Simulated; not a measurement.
# F6Be3, PBE: a self-consistent calculation at fixed positions

Program: an electronic-structure code (development build), plane waves with its own PAW datasets. The cell is strained, with displaced atoms. It was generated, and needn't be a real material.

## Input

Lengths are in Å, energies in eV and positions fractional. Keys for the starting density, mixing and convergence are left out.

```yaml
crystal:
  lattice:
    - [2.369442, 3.947816, -0.004747]
    - [-2.305735, 3.911035, -0.034453]
    - [0.032518, -0.024774, 5.295418]
  atoms:
    - { symbol: F, position: [0.422838, 0.85778, 0.187753] }
    - { symbol: F, position: [0.739416, 0.411326, 0.535337] }
    - { symbol: F, position: [0.854875, 0.730747, 0.868075] }
    - { symbol: F, position: [0.276616, 0.138951, 0.79555] }
    - { symbol: F, position: [0.149158, 0.580261, 0.454226] }
    - { symbol: F, position: [0.585714, 0.27846, 0.116716] }
    - { symbol: Be, position: [0.428874, 0.531653, 0.338658] }
    - { symbol: Be, position: [0.000234, 0.460982, 0.660918] }
    - { symbol: Be, position: [0.549756, 0.992569, 0.988274] }
kpoints:
  mp_grid: { grid: [5, 5, 4], shift: [0.5, 0.5, 0.0] }
magnetization:
  spin_polarized: false
scf:
  occupations: { method: fermi_dirac }
  lower_state_search: "off"
hamiltonian:
  pseudopotentials: { kind: paw }
  xc: pbe
basis:
  ecutwfc: 420
```

## Result

- Free energy: -5140.1710 eV per cell, -571.1301 eV per atom (its zero depends on the PAW datasets)
- Energy extrapolated to zero smearing: -5140.1710 eV per cell
- Valence electrons: 48
- k-points at the start of the run: 51
- Spin: not polarised

Electrons near each atom are the smooth valence density's integral over a sphere (radii in Å: F 0.96, Be 1.31). The spheres may overlap, only waves up to 11 Å⁻¹ are summed, and the values aren't ionic charges.

| Atom | Electrons |
|---|---|
| F 1 | 6.83 |
| F 2 | 6.84 |
| F 3 | 6.86 |
| F 4 | 6.84 |
| F 5 | 6.91 |
| F 6 | 6.84 |
| Be 7 | 6.18 |
| Be 8 | 6.21 |
| Be 9 | 6.89 |

Long-wave Fourier components of the smooth valence density, as its integral over the cell times exp(-iG·r), in electrons:

| h k l | d, Å | Re | Im |
|---|---|---|---|
| 0 0 1 | 5.295 | 0.97 | 0.32 |
| 1 0 0 | 4.046 | -5.49 | 0.19 |
| 0 1 0 | 3.989 | -5.32 | -0.17 |
| 1 1 0 | 3.929 | -5.65 | -0.12 |
| 1 0 1 | 3.224 | -8.07 | 11.1 |
| 0 1 -1 | 3.211 | 9.76 | -0.30 |
| 1 0 -1 | 3.206 | -5.68 | -7.63 |
| 1 1 -1 | 3.170 | -6.45 | 11.1 |
| 0 1 1 | 3.162 | 13.6 | 1.21 |
| 1 1 1 | 3.140 | -4.19 | -8.21 |
| 0 0 2 | 2.647 | 1.10 | -0.22 |
| 1 -1 0 | 2.337 | -6.20 | -11.3 |
| 2 1 0 | 2.301 | -4.79 | 11.4 |
| 1 2 0 | 2.269 | -6.39 | -12.1 |

This state isn't known to be the ground state.
